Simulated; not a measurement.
# IGa2S4, PBE: a self-consistent calculation at fixed positions

Program: an electronic-structure code (development build), plane waves with its own PAW datasets. The cell is disordered. It was generated, and needn't be a real material.

## Input

Lengths are in Å, energies in eV and positions fractional. Keys for the starting density, mixing and convergence are left out.

```yaml
crystal:
  lattice:
    - [5.509843, 0.665727, 0.451749]
    - [-0.256538, 5.969683, 0.598463]
    - [-1.608854, 0.553208, 5.56193]
  atoms:
    - { symbol: I, position: [0.252501, 0.053888, 0.683646] }
    - { symbol: Ga, position: [0.346459, 0.512544, 0.912262] }
    - { symbol: Ga, position: [0.717957, 0.324709, 0.637765] }
    - { symbol: S, position: [0.045612, 0.172912, 0.129973] }
    - { symbol: S, position: [0.840396, 0.713403, 0.937142] }
    - { symbol: S, position: [0.978448, 0.705985, 0.438806] }
    - { symbol: S, position: [0.581682, 0.070186, 0.243581] }
kpoints:
  mp_grid: { grid: [4, 3, 3], shift: [0.0, 0.0, 0.0] }
magnetization:
  spin_polarized: false
scf:
  occupations: { method: fermi_dirac }
  lower_state_search: "off"
hamiltonian:
  pseudopotentials: { kind: paw }
  xc: pbe
basis:
  ecutwfc: 420
```

## Result

- Free energy: -18682.7641 eV per cell, -2668.9663 eV per atom (its zero depends on the PAW datasets)
- Energy extrapolated to zero smearing: -18682.6486 eV per cell
- Valence electrons: 67
- k-points at the start of the run: 19
- Spin: not polarised

Electrons near each atom are the smooth valence density's integral over a sphere (radii in Å: I 1.40, Ga 1.40, S 1.32). The spheres may overlap, only waves up to 11 Å⁻¹ are summed, and the values aren't ionic charges.

| Atom | Electrons |
|---|---|
| I 1 | 14.95 |
| Ga 2 | 11.51 |
| Ga 3 | 11.50 |
| S 4 | 4.88 |
| S 5 | 4.88 |
| S 6 | 4.87 |
| S 7 | 4.88 |

Long-wave Fourier components of the smooth valence density, as its integral over the cell times exp(-iG·r), in electrons:

| h k l | d, Å | Re | Im |
|---|---|---|---|
| 0 1 0 | 5.834 | 1.24 | -11.1 |
| 0 0 1 | 5.574 | -0.04 | 19.6 |
| 1 0 0 | 5.428 | -1.39 | -6.81 |
| 0 1 1 | 4.568 | -3.03 | 3.13 |
| 1 0 -1 | 4.366 | -11.4 | -1.99 |
| 1 1 0 | 4.252 | 5.46 | -2.38 |
| 1 -1 0 | 3.745 | 1.76 | -12.0 |
| 0 1 -1 | 3.646 | -14.8 | 8.52 |
| 1 -1 -1 | 3.623 | -0.14 | 15.2 |
| 1 0 1 | 3.540 | 4.67 | -11.3 |
| 1 1 -1 | 3.381 | -8.91 | 1.17 |
| 1 1 1 | 3.380 | 8.04 | 15.8 |
| 0 2 0 | 2.917 | 7.11 | -6.46 |
| 0 2 1 | 2.858 | 4.52 | 2.47 |

This state isn't known to be the ground state.
